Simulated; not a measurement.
# MnBi2Te3, a composed functional: a self-consistent calculation at fixed positions

Program: an electronic-structure code (development build), plane waves with its own PAW datasets. The cell is a crystal's, with a point defect. It was generated, and needn't be a real material.

## Input

Lengths are in Å, energies in eV and positions fractional. Keys for the starting density, mixing and convergence are left out.

```yaml
crystal:
  lattice:
    - [2.09789, 3.839262, -0.045293]
    - [-2.101597, 3.841402, -0.006775]
    - [-0.11997, -2.654816, 14.201591]
  atoms:
    - { symbol: Mn, position: [0.017251, 0.965187, 0.995382], spin: 4.5 }
    - { symbol: Bi, position: [0.470373, 0.380489, 0.287305] }
    - { symbol: Bi, position: [0.571667, 0.60933, 0.74244] }
    - { symbol: Te, position: [0.825668, 0.840791, 0.610726] }
    - { symbol: Te, position: [0.246567, 0.269843, 0.865738] }
    - { symbol: Te, position: [0.692781, 0.700819, 0.126967] }
kpoints:
  mp_grid: { grid: [3, 3, 1], shift: [0, 0, 0] }
magnetization:
  spin_polarized: true
scf:
  occupations: { method: fermi_dirac, width: 0.0402 }
hamiltonian:
  pseudopotentials: { kind: paw }
  xc:
    exchange: pbe
    correlation: pbe
    exx: { coeff: 0.108, omega: 0.194 }
basis:
  ecutwfc: 420
```

## Result

The hybrid ran on the mesh above. Its free energy and density were then corrected to a 5×5×2 mesh, by adding the change that a PBE run showed between the two meshes.

- Free energy: -49639.5709 eV per cell, -8273.2618 eV per atom (its zero depends on the PAW datasets)
- Valence electrons: 93
- k-points at the start of the run: 5
- Spin: collinear
- Total spin moment of the cell: about 4.8 μB

Electrons near each atom are the smooth valence density's integral over a sphere (radii in Å: Mn 1.40, Bi 1.40, Te 1.40). The spheres may overlap, only waves up to 11 Å⁻¹ are summed, and the values aren't ionic charges. The spin moments are the program's own, from other spheres that don't overlap.

| Atom | Electrons | Spin moment, μB |
|---|---|---|
| Mn 1 | 13.65 | 4.57 |
| Bi 2 | 12.57 | 0.10 |
| Bi 3 | 12.76 | 0.02 |
| Te 4 | 14.04 | 0.02 |
| Te 5 | 14.19 | 0.02 |
| Te 6 | 14.00 | -0.05 |

Long-wave Fourier components of the smooth valence density, as its integral over the cell times exp(-iG·r), in electrons:

| h k l | d, Å | Re | Im |
|---|---|---|---|
| 0 0 1 | 14.182 | 19.8 | 11.3 |
| 0 0 2 | 7.091 | -10.3 | -8.81 |
| 0 0 3 | 4.727 | 7.93 | 8.22 |
| 1 1 -1 | 3.829 | -3.53 | -4.88 |
| 1 1 0 | 3.770 | -4.26 | 4.17 |
| 0 1 0 | 3.675 | -1.82 | 10.7 |
| 1 0 0 | 3.662 | -4.96 | 10.0 |
| 1 0 -1 | 3.642 | 3.93 | -15.5 |
| 1 1 -2 | 3.627 | 5.61 | -1.25 |
| 0 1 -1 | 3.626 | 7.81 | -8.10 |
| 0 0 4 | 3.545 | -5.58 | -10.0 |
| 0 1 1 | 3.493 | 2.77 | 1.47 |
| 1 1 1 | 3.483 | 4.76 | -17.4 |
| 1 0 1 | 3.456 | 10.7 | -1.70 |

This state isn't known to be the ground state.
